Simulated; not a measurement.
# O3PbTi, PBE: a self-consistent calculation at fixed positions

Program: an electronic-structure code (development build), plane waves with its own PAW datasets. The cell matches entry 1521255 of the Crystallography Open Database, at 1.000 times its volume per atom.

## Input

Lengths are in Å, energies in eV and positions fractional. Keys for the starting density, mixing and convergence are left out.

```yaml
crystal:
  lattice:
    - [3.9039, 0.0, 0.0]
    - [0.0, 3.9039, 0.0]
    - [0.0, 0.0, 4.1348]
  atoms:
    - { symbol: O, position: [0.5, 0.0, 0.613] }
    - { symbol: O, position: [0.0, 0.5, 0.613] }
    - { symbol: O, position: [0.5, 0.5, 0.1339] }
    - { symbol: Pb, position: [0.0, 0.0, 0.0] }
    - { symbol: Ti, position: [0.5, 0.5, 0.5281] }
kpoints:
  mp_grid: { grid: [5, 5, 4], shift: [0.5, 0.5, 0.5] }
magnetization:
  spin_polarized: false
scf:
  occupations: { method: gaussian, width: 0.0142 }
  lower_state_search: "off"
hamiltonian:
  pseudopotentials: { kind: paw }
  xc: pbe
basis:
  ecutwfc: 420
```

## Result

- Free energy: -16112.1806 eV per cell, -3222.4361 eV per atom (its zero depends on the PAW datasets)
- Energy extrapolated to zero smearing: -16112.1806 eV per cell
- Valence electrons: 44
- k-points at the start of the run: 12
- Spin: not polarised

Electrons near each atom are the smooth valence density's integral over a sphere (radii in Å: O 0.95, Pb 1.40, Ti 1.40). The spheres may overlap, only waves up to 11 Å⁻¹ are summed, and the values aren't ionic charges.

| Atom | Electrons |
|---|---|
| O 1 | 5.71 |
| O 2 | 5.71 |
| O 3 | 5.81 |
| Pb 4 | 11.84 |
| Ti 5 | 12.54 |

Long-wave Fourier components of the smooth valence density, as its integral over the cell times exp(-iG·r), in electrons:

| h k l | d, Å | Re | Im |
|---|---|---|---|
| 0 0 1 | 4.135 | -3.52 | 4.42 |
| 0 1 0 | 3.904 | -4.35 | 0.00 |
| 1 0 0 | 3.904 | -4.35 | 0.00 |
| 0 1 1 | 2.839 | 10.9 | 2.01 |
| 0 1 -1 | 2.839 | 10.9 | -2.01 |
| 1 0 1 | 2.839 | 10.9 | 2.01 |
| 1 0 -1 | 2.839 | 10.9 | -2.01 |
| 1 1 0 | 2.760 | 9.28 | 0.00 |
| 1 -1 0 | 2.760 | 9.28 | 0.00 |
| 1 1 1 | 2.296 | 7.66 | -6.46 |
| 1 1 -1 | 2.296 | 7.66 | 6.46 |
| 1 -1 1 | 2.296 | 7.66 | -6.46 |
| 1 -1 -1 | 2.296 | 7.66 | 6.46 |
| 0 0 2 | 2.067 | 9.76 | -11.2 |

This state isn't known to be the ground state.
